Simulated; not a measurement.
# O8P2In2, a composed functional: a self-consistent calculation at fixed positions

Program: an electronic-structure code (development build), plane waves with its own PAW datasets. The cell is strained, with displaced atoms. It was generated, and needn't be a real material.

## Input

Lengths are in Å, energies in eV and positions fractional. Keys for the starting density, mixing and convergence are left out.

```yaml
crystal:
  lattice:
    - [2.606019, 4.02575, -0.020194]
    - [2.460644, -3.927463, 0.029219]
    - [-0.011506, 0.04259, -6.689417]
  atoms:
    - { symbol: O, position: [0.727708, 0.756426, 0.751687] }
    - { symbol: O, position: [0.272203, 0.223013, 0.250123] }
    - { symbol: O, position: [0.76199, 0.715638, 0.2541] }
    - { symbol: O, position: [0.230334, 0.286319, 0.744238] }
    - { symbol: P, position: [0.376566, 0.652851, 0.743126] }
    - { symbol: P, position: [0.645572, 0.376534, 0.247697] }
    - { symbol: In, position: [0.999867, 0.990955, 0.999524] }
    - { symbol: In, position: [0.008658, 0.991734, 0.500905] }
    - { symbol: O, position: [0.251772, 0.763815, 0.933586] }
    - { symbol: O, position: [0.737738, 0.234936, 0.427772] }
    - { symbol: O, position: [0.735262, 0.237732, 0.065592] }
    - { symbol: O, position: [0.253927, 0.748447, 0.559174] }
kpoints:
  mp_grid: { grid: [4, 4, 3], shift: [0.0, 0.5, 0.0] }
magnetization:
  spin_polarized: false
scf:
  occupations: { method: fermi_dirac, width: 0.1293 }
  lower_state_search: "off"
hamiltonian:
  pseudopotentials: { kind: paw }
  xc:
    exchange: { pbe: { weight: 1.0, kappa: 1.087, mu: 0.1681 } }
    correlation: pbesol
basis:
  ecutwfc: 420
```

## Result

- Free energy: -17157.1380 eV per cell, -1429.7615 eV per atom (its zero depends on the PAW datasets)
- Energy extrapolated to zero smearing: -17157.1380 eV per cell
- Valence electrons: 84
- k-points at the start of the run: 24
- Spin: not polarised

Electrons near each atom are the smooth valence density's integral over a sphere (radii in Å: O 0.95, P 1.39, In 1.40). The spheres may overlap, only waves up to 11 Å⁻¹ are summed, and the values aren't ionic charges.

| Atom | Electrons |
|---|---|
| O 1 | 5.95 |
| O 2 | 5.90 |
| O 3 | 6.09 |
| O 4 | 5.97 |
| P 5 | 9.69 |
| P 6 | 10.22 |
| In 7 | 11.87 |
| In 8 | 11.87 |
| O 9 | 5.93 |
| O 10 | 5.93 |
| O 11 | 5.95 |
| O 12 | 5.97 |

Long-wave Fourier components of the smooth valence density, as the integral over the cell of the density times exp(-iG·r), in electrons:

| h k l | d, Å | Re | Im |
|---|---|---|---|
| 0 0 1 | 6.689 | -0.41 | -0.34 |
| 1 0 0 | 4.346 | 13.9 | -0.30 |
| 0 1 0 | 4.200 | 15.4 | 1.29 |
| 1 -1 0 | 3.974 | 16.1 | -2.05 |
| 1 0 1 | 3.650 | 11.3 | 1.23 |
| 1 0 -1 | 3.638 | -11.3 | 0.42 |
| 0 1 -1 | 3.573 | 11.8 | 0.41 |
| 0 1 1 | 3.541 | -10.7 | -0.67 |
| 1 -1 1 | 3.436 | -9.26 | 0.05 |
| 1 -1 -1 | 3.398 | 8.78 | -0.76 |
| 0 0 2 | 3.345 | 6.32 | 0.33 |
| 1 0 2 | 2.655 | 14.1 | -0.90 |
| 1 0 -2 | 2.646 | 15.3 | -1.06 |
| 0 1 -2 | 2.629 | 17.0 | 0.56 |

This state isn't known to be the ground state.
